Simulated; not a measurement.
# CsF6Pb2, a composed functional: a self-consistent calculation at fixed positions

Program: an electronic-structure code (development build), plane waves with its own PAW datasets. The cell is a crystal's, with a point defect. It was generated, and needn't be a real material.

## Input

Lengths are in Å, energies in eV and positions fractional. Keys for the starting density, mixing and convergence are left out.

```yaml
crystal:
  lattice:
    - [9.903813, -0.208898, -0.102212]
    - [-0.104449, 4.680678, -0.038057]
    - [-0.051106, -0.038057, 4.863356]
  atoms:
    - { symbol: Cs, position: [0.26409, 0.484135, 0.508051] }
    - { symbol: F, position: [0.243736, 0.021269, 0.000415] }
    - { symbol: F, position: [0.74338, 0.976278, 0.008948] }
    - { symbol: F, position: [0.997042, 0.512373, 0.005047] }
    - { symbol: F, position: [0.486954, 0.47277, 0.97927] }
    - { symbol: F, position: [0.991016, 0.993413, 0.499109] }
    - { symbol: F, position: [0.497437, 0.014809, 0.506329] }
    - { symbol: Pb, position: [0.989252, 0.024487, 0.971466] }
    - { symbol: Pb, position: [0.508604, 0.993539, 0.99667] }
kpoints:
  mp_grid: { grid: [2, 4, 4], shift: [0.5, 0.0, 0.5] }
magnetization:
  spin_polarized: false
scf:
  occupations: { method: cold, width: 0.1763 }
  lower_state_search: "off"
hamiltonian:
  pseudopotentials: { kind: paw }
  xc:
    exchange: { pbe: { weight: 1.0, kappa: 0.622, mu: 0.1124 } }
    correlation: lda
basis:
  ecutwfc: 420
```

## Result

- Free energy: -34096.1375 eV per cell, -3788.4597 eV per atom (its zero depends on the PAW datasets)
- Energy extrapolated to zero smearing: -34096.1311 eV per cell
- Valence electrons: 79
- k-points at the start of the run: 16
- Spin: not polarised

Electrons near each atom are the smooth valence density's integral over a sphere (radii in Å: Cs 1.40, F 0.96, Pb 1.40). The spheres may overlap, only waves up to 11 Å⁻¹ are summed, and the values aren't ionic charges.

| Atom | Electrons |
|---|---|
| Cs 1 | 6.68 |
| F 2 | 6.63 |
| F 3 | 6.62 |
| F 4 | 6.64 |
| F 5 | 6.65 |
| F 6 | 6.63 |
| F 7 | 6.64 |
| Pb 8 | 11.72 |
| Pb 9 | 11.74 |

Long-wave Fourier components of the smooth valence density, as its integral over the cell times exp(-iG·r), in electrons:

| h k l | d, Å | Re | Im |
|---|---|---|---|
| 1 0 0 | 9.895 | -0.71 | -6.39 |
| 2 0 0 | 4.947 | 28.0 | 2.50 |
| 0 0 1 | 4.862 | 27.8 | 2.80 |
| 0 1 0 | 4.677 | 27.7 | -2.50 |
| 1 0 -1 | 4.401 | -0.22 | 5.37 |
| 1 0 1 | 4.327 | 0.89 | 5.67 |
| 1 -1 0 | 4.302 | 2.57 | 6.24 |
| 1 1 0 | 4.159 | -2.11 | 7.06 |
| 2 0 -1 | 3.505 | 8.99 | -3.72 |
| 2 -1 0 | 3.475 | 8.47 | -0.26 |
| 2 0 1 | 3.431 | 8.00 | 1.47 |
| 0 1 -1 | 3.399 | 7.99 | -1.41 |
| 0 1 1 | 3.343 | 8.66 | 0.05 |
| 2 1 0 | 3.327 | 8.73 | -3.12 |

This state isn't known to be the ground state.
